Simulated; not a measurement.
# LiBa2OsO6, PBE with spin-orbit coupling: a self-consistent calculation at fixed positions

Program: an electronic-structure code (development build), plane waves with its own PAW datasets. The cell matches entry 1535156 of the Crystallography Open Database, at 1.000 times its volume per atom.

## Input

Lengths are in Å, energies in eV and positions fractional. Keys for the starting density, mixing and convergence are left out.

```yaml
crystal:
  lattice:
    - [0.0, 4.051701, 4.051701]
    - [4.051701, 0.0, 4.051701]
    - [4.051701, 4.051701, 0.0]
  atoms:
    - { symbol: Li, position: [0.5, 0.5, 0.5] }
    - { symbol: Ba, position: [0.25, 0.25, 0.25] }
    - { symbol: Ba, position: [0.75, 0.75, 0.75] }
    - { symbol: Os, position: [0.0, 0.0, 0.0] }
    - { symbol: O, position: [0.767, 0.233, 0.233] }
    - { symbol: O, position: [0.233, 0.767, 0.233] }
    - { symbol: O, position: [0.233, 0.767, 0.767] }
    - { symbol: O, position: [0.767, 0.233, 0.767] }
    - { symbol: O, position: [0.233, 0.233, 0.767] }
    - { symbol: O, position: [0.767, 0.767, 0.233] }
kpoints:
  mp_grid: { grid: [4, 4, 4], shift: [0.0, 0.0, 0.0] }
magnetization:
  noncollinear: true
  spin_orbit: true
scf:
  occupations: { method: methfessel_paxton, width: 0.1142 }
hamiltonian:
  pseudopotentials: { kind: paw_fr }
  xc: pbe
basis:
  ecutwfc: 420
```

## Result

- Free energy: -26937.5968 eV per cell, -2693.7597 eV per atom (its zero depends on the PAW datasets)
- Energy extrapolated to zero smearing: -26937.5969 eV per cell
- Valence electrons: 75
- k-points at the start of the run: 8
- Spin: spinor wavefunctions, with every site's spin moment under 0.01 μB

Electrons near each atom are the smooth valence density's integral over a sphere (radii in Å: Li 1.40, Ba 1.40, Os 1.40, O 0.95). The spheres may overlap, only waves up to 11 Å⁻¹ are summed, and the values aren't ionic charges.

| Atom | Electrons |
|---|---|
| Li 1 | 3.05 |
| Ba 2 | 7.39 |
| Ba 3 | 7.39 |
| Os 4 | 16.16 |
| O 5 | 5.70 |
| O 6 | 5.70 |
| O 7 | 5.70 |
| O 8 | 5.70 |
| O 9 | 5.70 |
| O 10 | 5.70 |

Long-wave Fourier components of the smooth valence density, as its integral over the cell times exp(-iG·r), in electrons:

| h k l | d, Å | Re | Im |
|---|---|---|---|
| 0 0 1 | 4.678 | 13.2 | 0.00 |
| 0 1 0 | 4.678 | 13.2 | 0.00 |
| 1 0 0 | 4.678 | 13.2 | 0.00 |
| 1 1 1 | 4.678 | 13.2 | 0.00 |
| 0 1 1 | 4.052 | 13.3 | 0.00 |
| 1 0 1 | 4.052 | 13.3 | 0.00 |
| 1 1 0 | 4.052 | 13.3 | 0.00 |
| 0 1 -1 | 2.865 | 8.12 | 0.00 |
| 1 0 -1 | 2.865 | 8.12 | 0.00 |
| 1 1 2 | 2.865 | 8.12 | 0.00 |
| 1 2 1 | 2.865 | 8.12 | 0.00 |
| 1 -1 0 | 2.865 | 8.12 | 0.00 |
| 2 1 1 | 2.865 | 8.12 | 0.00 |
| 0 1 2 | 2.443 | 4.47 | 0.00 |

This state isn't known to be the ground state.
